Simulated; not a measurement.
# Ba6Ge4N4, r2SCAN: a self-consistent calculation at fixed positions

Program: an electronic-structure code (development build), plane waves with its own PAW datasets. The cell is a known structure type with other elements put in, then strained and with its atoms displaced. It was generated, and needn't be a real material.

## Input

Lengths are in Å, energies in eV and positions fractional. Keys for the starting density, mixing and convergence are left out.

```yaml
crystal:
  lattice:
    - [9.087465, -0.04993, 0.032802]
    - [-0.021466, 3.866581, -0.056301]
    - [-3.669886, -0.108975, 9.048324]
  atoms:
    - { symbol: Ba, position: [0.309456, 0.202313, 0.941058] }
    - { symbol: Ba, position: [0.683923, 0.730271, 0.05773] }
    - { symbol: Ba, position: [0.513472, 0.241897, 0.665172] }
    - { symbol: Ba, position: [0.487035, 0.725536, 0.31804] }
    - { symbol: Ba, position: [0.117465, 0.234414, 0.369117] }
    - { symbol: Ba, position: [0.877377, 0.729992, 0.650179] }
    - { symbol: Ge, position: [0.768532, 0.222669, 0.359439] }
    - { symbol: Ge, position: [0.243678, 0.755491, 0.652581] }
    - { symbol: Ge, position: [0.919586, 0.238389, 0.952249] }
    - { symbol: Ge, position: [0.096996, 0.74866, 0.066444] }
    - { symbol: "N", position: [0.677602, 0.290219, 0.519886] }
    - { symbol: "N", position: [0.297232, 0.782103, 0.478446] }
    - { symbol: "N", position: [0.567029, 0.258231, 0.185983] }
    - { symbol: "N", position: [0.424037, 0.757497, 0.818929] }
kpoints:
  mp_grid: { grid: [2, 5, 2], shift: [0.0, 0.0, 0.5] }
magnetization:
  spin_polarized: false
scf:
  occupations: { method: fermi_dirac, width: 0.071 }
  lower_state_search: "off"
hamiltonian:
  pseudopotentials: { kind: paw }
  xc: r2scan
basis:
  ecutwfc: 500
```

## Result

- Free energy: -54545.5922 eV per cell, -3896.1137 eV per atom (its zero depends on the PAW datasets)
- Energy extrapolated to zero smearing: -54545.5658 eV per cell
- Valence electrons: 136
- k-points at the start of the run: 10
- Spin: not polarised

Electrons near each atom are the smooth valence density's integral over a sphere (radii in Å: Ba 1.40, Ge 1.40, N 1.02). The spheres may overlap, only waves up to 11 Å⁻¹ are summed, and the values aren't ionic charges.

| Atom | Electrons |
|---|---|
| Ba 1 | 7.51 |
| Ba 2 | 7.47 |
| Ba 3 | 7.55 |
| Ba 4 | 7.55 |
| Ba 5 | 7.55 |
| Ba 6 | 7.48 |
| Ge 7 | 13.24 |
| Ge 8 | 13.62 |
| Ge 9 | 13.03 |
| Ge 10 | 13.03 |
| N 11 | 4.84 |
| N 12 | 4.86 |
| N 13 | 4.86 |
| N 14 | 4.93 |

Long-wave Fourier components of the smooth valence density, as the integral over the cell of the density times exp(-iG·r), in electrons:

| h k l | d, Å | Re | Im |
|---|---|---|---|
| 0 0 1 | 9.059 | 0.30 | -0.68 |
| 1 0 0 | 8.432 | 1.12 | -1.72 |
| 1 0 -1 | 7.787 | -0.41 | -0.38 |
| 1 0 1 | 5.270 | 26.9 | -1.94 |
| 1 0 -2 | 4.806 | 27.8 | -0.06 |
| 0 0 2 | 4.529 | 13.8 | -1.65 |
| 2 0 -1 | 4.521 | 38.8 | 1.37 |
| 2 0 0 | 4.216 | -9.18 | -0.40 |
| 2 0 -2 | 3.894 | 11.9 | -1.39 |
| 0 1 0 | 3.865 | 2.98 | 0.31 |
| 0 1 -1 | 3.593 | 11.5 | 1.18 |
| 1 -1 0 | 3.542 | -28.2 | -1.35 |
| 0 1 1 | 3.519 | -10.6 | 1.24 |
| 1 1 0 | 3.486 | 30.4 | -3.27 |

This state isn't known to be the ground state.
